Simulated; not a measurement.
# NC4O4, r2SCAN: a self-consistent calculation at fixed positions

Program: an electronic-structure code (development build), plane waves with its own PAW datasets. The system is an isolated atom, molecule or cluster in a periodic box.

## Input

Lengths are in Å, energies in eV and positions fractional. Keys for the starting density, mixing and convergence are left out.

```yaml
crystal:
  lattice:
    - [12.613906, 0.0, 0.0]
    - [0.0, 12.626301, 0.0]
    - [0.0, 0.0, 12.247212]
  atoms:
    - { symbol: "N", position: [0.48928918, 0.545822416, 0.466509922], spin: 2.0 }
    - { symbol: C, position: [0.496060529, 0.600942662, 0.567733173] }
    - { symbol: O, position: [0.509324152, 0.6482239, 0.646778695] }
    - { symbol: C, position: [0.409970602, 0.589564221, 0.404210711] }
    - { symbol: O, position: [0.338631181, 0.629076445, 0.353221305] }
    - { symbol: C, position: [0.461602809, 0.436800858, 0.493723094] }
    - { symbol: O, position: [0.437322708, 0.3517761, 0.51115489] }
    - { symbol: C, position: [0.58294152, 0.547359164, 0.408062747] }
    - { symbol: O, position: [0.661368819, 0.550803746, 0.360828685] }
kpoints:
  mp_grid: { grid: [1, 1, 1], shift: [0.0, 0.0, 0.0] }
magnetization:
  spin_polarized: true
scf:
  occupations: { method: fermi_dirac }
hamiltonian:
  pseudopotentials: { kind: paw }
  xc: r2scan
basis:
  ecutwfc: 500
total_charge: 1
```

## Result

- Free energy: -3638.4850 eV per cell, -404.2761 eV per atom (its zero depends on the PAW datasets)
- Energy extrapolated to zero smearing: -3638.4587 eV per cell
- Valence electrons: 44
- k-points at the start of the run: 1
- Spin: collinear
- Total spin moment of the cell: about 4.0 μB

Electrons near each atom are the smooth valence density's integral over a sphere (radii in Å: N 1.02, C 1.06, O 0.95). The spheres may overlap, only waves up to 11 Å⁻¹ are summed, and the values aren't ionic charges. The spin moments are the program's own, from other spheres that don't overlap.

| Atom | Electrons | Spin moment, μB |
|---|---|---|
| N 1 | 5.93 | -0.01 |
| C 2 | 5.20 | 0.18 |
| O 3 | 5.94 | 0.15 |
| C 4 | 5.05 | 0.18 |
| O 5 | 5.83 | 0.23 |
| C 6 | 5.20 | 0.19 |
| O 7 | 5.96 | 0.13 |
| C 8 | 5.31 | 0.16 |
| O 9 | 5.95 | 0.17 |

Long-wave Fourier components of the smooth valence density, as its integral over the cell times exp(-iG·r), in electrons:

| h k l | d, Å | Re | Im |
|---|---|---|---|
| 0 1 0 | 12.626 | -34.1 | 11.3 |
| 1 0 0 | 12.614 | -35.7 | -3.39 |
| 0 0 1 | 12.247 | -34.4 | -7.81 |
| 1 1 0 | 8.924 | 27.8 | -7.16 |
| 1 -1 0 | 8.924 | 27.1 | 9.04 |
| 0 1 1 | 8.791 | 29.2 | 1.71 |
| 0 1 -1 | 8.791 | 24.4 | -13.9 |
| 1 0 1 | 8.787 | 28.2 | 5.98 |
| 1 0 -1 | 8.787 | 29.1 | 0.38 |
| 1 1 1 | 7.212 | -22.4 | -2.99 |
| 1 1 -1 | 7.212 | -21.1 | 8.93 |
| 1 -1 1 | 7.212 | -23.7 | -7.01 |
| 1 -1 -1 | 7.212 | -21.9 | -4.06 |
| 0 2 0 | 6.313 | 12.1 | -17.0 |

This state isn't known to be the ground state.
